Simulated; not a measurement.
# Ce2Si2F8, PBE: a self-consistent calculation at fixed positions

Program: an electronic-structure code (development build), plane waves with its own PAW datasets. The cell is a known structure type with other elements put in, then strained and with its atoms displaced. It was generated, and needn't be a real material.

## Input

Lengths are in Å, energies in eV and positions fractional. Keys for the starting density, mixing and convergence are left out.

```yaml
crystal:
  lattice:
    - [-3.754614, 3.612754, 3.36587]
    - [3.800584, -3.638251, 3.446117]
    - [3.655298, 3.538935, -3.3945]
  atoms:
    - { symbol: Ce, position: [0.871675, 0.120613, 0.747341] }
    - { symbol: Ce, position: [0.12896, 0.883888, 0.259975] }
    - { symbol: Si, position: [0.37504, 0.624085, 0.747727] }
    - { symbol: Si, position: [0.630914, 0.373659, 0.257289] }
    - { symbol: F, position: [0.274034, 0.201335, 0.076688] }
    - { symbol: F, position: [0.195124, 0.624057, 0.923746] }
    - { symbol: F, position: [0.623286, 0.187692, 0.43013] }
    - { symbol: F, position: [0.202759, 0.266538, 0.586204] }
    - { symbol: F, position: [0.741985, 0.807286, 0.938605] }
    - { symbol: F, position: [0.797853, 0.735539, 0.431577] }
    - { symbol: F, position: [0.362828, 0.792123, 0.570986] }
    - { symbol: F, position: [0.791779, 0.364747, 0.061436] }
kpoints:
  mp_grid: { grid: [4, 4, 4], shift: [0.0, 0.5, 0.5] }
magnetization:
  spin_polarized: false
scf:
  occupations: { method: fermi_dirac }
  lower_state_search: "off"
hamiltonian:
  pseudopotentials: { kind: paw }
  xc: pbe
basis:
  ecutwfc: 420
```

## Result

- Free energy: -20892.9247 eV per cell, -1741.0771 eV per atom (its zero depends on the PAW datasets)
- Energy extrapolated to zero smearing: -20892.4623 eV per cell
- Valence electrons: 88
- k-points at the start of the run: 32
- Spin: not polarised

Electrons near each atom are the smooth valence density's integral over a sphere (radii in Å: Ce 1.40, Si 1.40, F 0.96). The spheres may overlap, only waves up to 11 Å⁻¹ are summed, and the values aren't ionic charges.

| Atom | Electrons |
|---|---|
| Ce 1 | 9.46 |
| Ce 2 | 9.46 |
| Si 3 | 5.06 |
| Si 4 | 4.88 |
| F 5 | 6.79 |
| F 6 | 6.77 |
| F 7 | 6.80 |
| F 8 | 6.77 |
| F 9 | 6.79 |
| F 10 | 6.76 |
| F 11 | 6.81 |
| F 12 | 6.77 |

Long-wave Fourier components of the smooth valence density, as its integral over the cell times exp(-iG·r), in electrons:

| h k l | d, Å | Re | Im |
|---|---|---|---|
| 1 -1 0 | 5.231 | 0.48 | -0.05 |
| 0 0 1 | 5.091 | -0.53 | 0.67 |
| 0 1 0 | 5.062 | 6.84 | -0.34 |
| 1 0 -1 | 4.995 | 5.33 | -0.05 |
| 0 1 -1 | 4.950 | -6.48 | 0.09 |
| 1 0 0 | 4.913 | 5.44 | -0.07 |
| 1 -1 -1 | 3.727 | 24.4 | 0.36 |
| 1 -1 1 | 3.575 | -23.2 | -0.39 |
| 1 1 -1 | 3.406 | 0.33 | -0.06 |
| 1 -2 0 | 3.019 | 8.64 | -0.66 |
| 2 -1 -1 | 2.982 | -6.79 | -0.46 |
| 0 1 1 | 2.957 | -7.75 | -1.74 |
| 1 -2 1 | 2.954 | 6.68 | 0.05 |
| 1 0 -2 | 2.937 | 7.82 | 1.55 |

This state isn't known to be the ground state.
